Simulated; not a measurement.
# SeSr, a composed functional: a self-consistent calculation at fixed positions

Program: an electronic-structure code (development build), plane waves with its own PAW datasets. The cell is a known structure type with other elements put in, then strained and with its atoms displaced. It was generated, and needn't be a real material.

## Input

Lengths are in Å, energies in eV and positions fractional. Keys for the starting density, mixing and convergence are left out.

```yaml
crystal:
  lattice:
    - [0.001327, 2.900949, 2.889743]
    - [2.875027, -0.040566, 2.931636]
    - [2.807367, 2.875182, 0.027094]
  atoms:
    - { symbol: Se, position: [0.458426, 0.477387, 0.504323] }
    - { symbol: Sr, position: [0.049226, 0.924965, 0.014341] }
kpoints:
  mp_grid: { grid: [5, 5, 6], shift: [0.0, 0.5, 0.5] }
magnetization:
  spin_polarized: false
scf:
  occupations: { method: fermi_dirac, width: 0.0242 }
  lower_state_search: "off"
hamiltonian:
  pseudopotentials: { kind: paw }
  xc: { exchange: { b88: 0.66, rpbe: 0.34 }, correlation: lyp }
basis:
  ecutwfc: 420
```

## Result

- Free energy: -9035.8048 eV per cell, -4517.9024 eV per atom (its zero depends on the PAW datasets)
- Energy extrapolated to zero smearing: -9035.8048 eV per cell
- Valence electrons: 26
- k-points at the start of the run: 75
- Spin: not polarised

Electrons near each atom are the smooth valence density's integral over a sphere (radii in Å: Se 1.40, Sr 1.40). The spheres may overlap, only waves up to 11 Å⁻¹ are summed, and the values aren't ionic charges.

| Atom | Electrons |
|---|---|
| Se 1 | 15.36 |
| Sr 2 | 8.29 |

Long-wave Fourier components of the smooth valence density, as the integral over the cell of the density times exp(-iG·r), in electrons:

| h k l | d, Å | Re | Im |
|---|---|---|---|
| 0 1 0 | 3.385 | -7.00 | 0.75 |
| 1 1 1 | 3.322 | -5.69 | -3.94 |
| 1 0 0 | 3.320 | -6.35 | -4.64 |
| 0 0 1 | 3.280 | -6.49 | -0.15 |
| 1 0 1 | 2.908 | 14.7 | 0.80 |
| 1 1 0 | 2.897 | 14.3 | 4.97 |
| 0 1 1 | 2.839 | 14.6 | 2.82 |
| 0 1 -1 | 2.057 | 9.96 | 2.65 |
| 1 -1 0 | 2.055 | 9.68 | -0.78 |
| 1 2 1 | 2.052 | 9.03 | 5.21 |
| 2 1 1 | 2.047 | 8.76 | 4.16 |
| 1 1 2 | 2.009 | 9.64 | 2.62 |
| 1 0 -1 | 2.004 | 9.72 | 1.71 |
| 1 -1 1 | 1.766 | -5.67 | -1.89 |

This state isn't known to be the ground state.
